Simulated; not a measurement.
# Pb2Ni2SeS2, PBE: a self-consistent calculation at fixed positions

Program: an electronic-structure code (development build), plane waves with its own PAW datasets. The cell is a crystal's, with a point defect. It was generated, and needn't be a real material.

## Input

Lengths are in Å, energies in eV and positions fractional. Keys for the starting density, mixing and convergence are left out.

```yaml
crystal:
  lattice:
    - [2.842326, -1.683922, -4.813903]
    - [-0.018247, 3.311966, -4.805318]
    - [2.890958, 1.69093, 4.841207]
  atoms:
    - { symbol: Pb, position: [0.030478, 0.035914, 0.032074] }
    - { symbol: Pb, position: [0.459909, 0.503013, 0.442576] }
    - { symbol: Ni, position: [0.480323, 0.970519, 0.51664] }
    - { symbol: Se, position: [0.935577, 0.542518, 0.526906] }
    - { symbol: Ni, position: [0.004019, 0.015301, 0.538474] }
    - { symbol: S, position: [0.272518, 0.314462, 0.859899] }
    - { symbol: S, position: [0.685813, 0.728348, 0.154213] }
kpoints:
  mp_grid: { grid: [4, 4, 4], shift: [0.0, 0.0, 0.5] }
magnetization:
  spin_polarized: true
  magnetic_field: 120.07
scf:
  occupations: { method: fermi_dirac }
hamiltonian:
  pseudopotentials: { kind: paw }
  xc: pbe
basis:
  ecutwfc: 420
```

## Result

- Free energy: -42764.7525 eV per cell, -6109.2504 eV per atom (its zero depends on the PAW datasets)
- Energy extrapolated to zero smearing: -42764.7136 eV per cell
- Valence electrons: 92
- k-points at the start of the run: 32
- Spin: collinear, with every site's spin moment under 0.01 μB

Electrons near each atom are the smooth valence density's integral over a sphere (radii in Å: Pb 1.40, Ni 1.38, Se 1.40, S 1.32). The spheres may overlap, only waves up to 11 Å⁻¹ are summed, and the values aren't ionic charges.

| Atom | Electrons |
|---|---|
| Pb 1 | 11.96 |
| Pb 2 | 12.06 |
| Ni 3 | 17.68 |
| Se 4 | 15.25 |
| Ni 5 | 17.49 |
| S 6 | 5.40 |
| S 7 | 5.31 |

Long-wave Fourier components of the smooth valence density, as its integral over the cell times exp(-iG·r), in electrons:

| h k l | d, Å | Re | Im |
|---|---|---|---|
| 1 1 -1 | 4.820 | 10.5 | 7.58 |
| 0 0 1 | 4.726 | -38.9 | 1.69 |
| 0 1 0 | 4.712 | 16.0 | 3.12 |
| 1 0 0 | 4.693 | 10.2 | -2.00 |
| 1 0 -1 | 4.129 | 1.49 | -8.90 |
| 0 1 -1 | 4.102 | -5.73 | -11.0 |
| 1 1 0 | 4.077 | -0.36 | -9.93 |
| 1 1 -2 | 2.943 | 8.73 | -10.1 |
| 2 1 -1 | 2.918 | 1.76 | -2.34 |
| 1 2 -1 | 2.917 | 5.50 | 2.25 |
| 0 1 1 | 2.884 | -0.22 | -2.23 |
| 1 -1 0 | 2.878 | 10.3 | -1.42 |
| 1 0 1 | 2.866 | 5.44 | 3.03 |
| 2 1 -2 | 2.513 | 17.1 | 4.76 |

This state isn't known to be the ground state.
